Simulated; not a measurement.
# Ru4Hf2, a composed functional +U: a self-consistent calculation at fixed positions

Program: an electronic-structure code (development build), plane waves with its own PAW datasets. The cell is a known structure type with other elements put in, then strained and with its atoms displaced. It was generated, and needn't be a real material.

## Input

Lengths are in Å, energies in eV and positions fractional. Keys for the starting density, mixing and convergence are left out.

```yaml
crystal:
  lattice:
    - [0.053309, 3.535795, 3.439432]
    - [3.43286, 0.095821, 3.39692]
    - [3.532681, 3.593105, -0.004001]
  atoms:
    - { symbol: Ru, position: [0.559487, 0.643735, 0.648452] }
    - { symbol: Ru, position: [0.087606, 0.702474, 0.644559] }
    - { symbol: Ru, position: [0.620945, 0.648778, 0.137918] }
    - { symbol: Ru, position: [0.580936, 0.152293, 0.644472] }
    - { symbol: Hf, position: [0.983616, 0.030632, 0.984341] }
    - { symbol: Hf, position: [0.226079, 0.261576, 0.23089] }
kpoints:
  mp_grid: { grid: [5, 5, 5], shift: [0.0, 0.5, 0.0] }
magnetization:
  spin_polarized: false
scf:
  occupations: { method: fermi_dirac }
  lower_state_search: "off"
hamiltonian:
  pseudopotentials: { kind: paw }
  xc: { exchange: b88, correlation: lyp }
  hubbard:
    projectors: all-electron-ortho-atomic
    sites: [{ species: Ru, l: d, u_eff: 0.72 }]
basis:
  ecutwfc: 420
```

## Result

- Free energy: -55054.2624 eV per cell, -9175.7104 eV per atom (its zero depends on the PAW datasets)
- Energy extrapolated to zero smearing: -55054.1767 eV per cell
- Valence electrons: 116
- k-points at the start of the run: 63
- Spin: not polarised

Electrons near each atom are the smooth valence density's integral over a sphere (radii in Å: Ru 1.40, Hf 1.40). The spheres may overlap, only waves up to 11 Å⁻¹ are summed, and the values aren't ionic charges.

| Atom | Electrons |
|---|---|
| Ru 1 | 16.19 |
| Ru 2 | 16.30 |
| Ru 3 | 16.06 |
| Ru 4 | 16.15 |
| Hf 5 | 24.43 |
| Hf 6 | 24.48 |

Eigenvalues of the Hubbard occupation matrices (for one spin):

- Ru 1 4d: 0.69 0.70 0.74 0.76 0.78
- Ru 2 4d: 0.69 0.70 0.73 0.75 0.79
- Ru 3 4d: 0.69 0.72 0.74 0.76 0.78
- Ru 4 4d: 0.70 0.71 0.73 0.76 0.77

Long-wave Fourier components of the smooth valence density, as its integral over the cell times exp(-iG·r), in electrons:

| h k l | d, Å | Re | Im |
|---|---|---|---|
| 0 0 1 | 4.060 | 8.74 | 1.11 |
| 1 1 1 | 4.053 | -6.11 | 10.2 |
| 1 0 0 | 3.974 | 3.30 | -5.92 |
| 0 1 0 | 3.908 | 7.39 | -3.63 |
| 1 0 1 | 3.514 | 4.28 | -0.85 |
| 0 1 1 | 3.453 | -3.52 | -1.08 |
| 1 1 0 | 3.420 | 3.34 | -3.04 |
| 1 1 2 | 2.519 | 28.9 | 3.76 |
| 2 1 1 | 2.465 | 29.8 | 4.31 |
| 1 0 -1 | 2.447 | 28.4 | 4.11 |
| 0 1 -1 | 2.437 | 28.2 | -8.74 |
| 1 2 1 | 2.413 | 26.0 | -8.12 |
| 1 -1 0 | 2.410 | 29.9 | 4.26 |
| 2 1 2 | 2.140 | 26.1 | -18.6 |

This state isn't known to be the ground state.
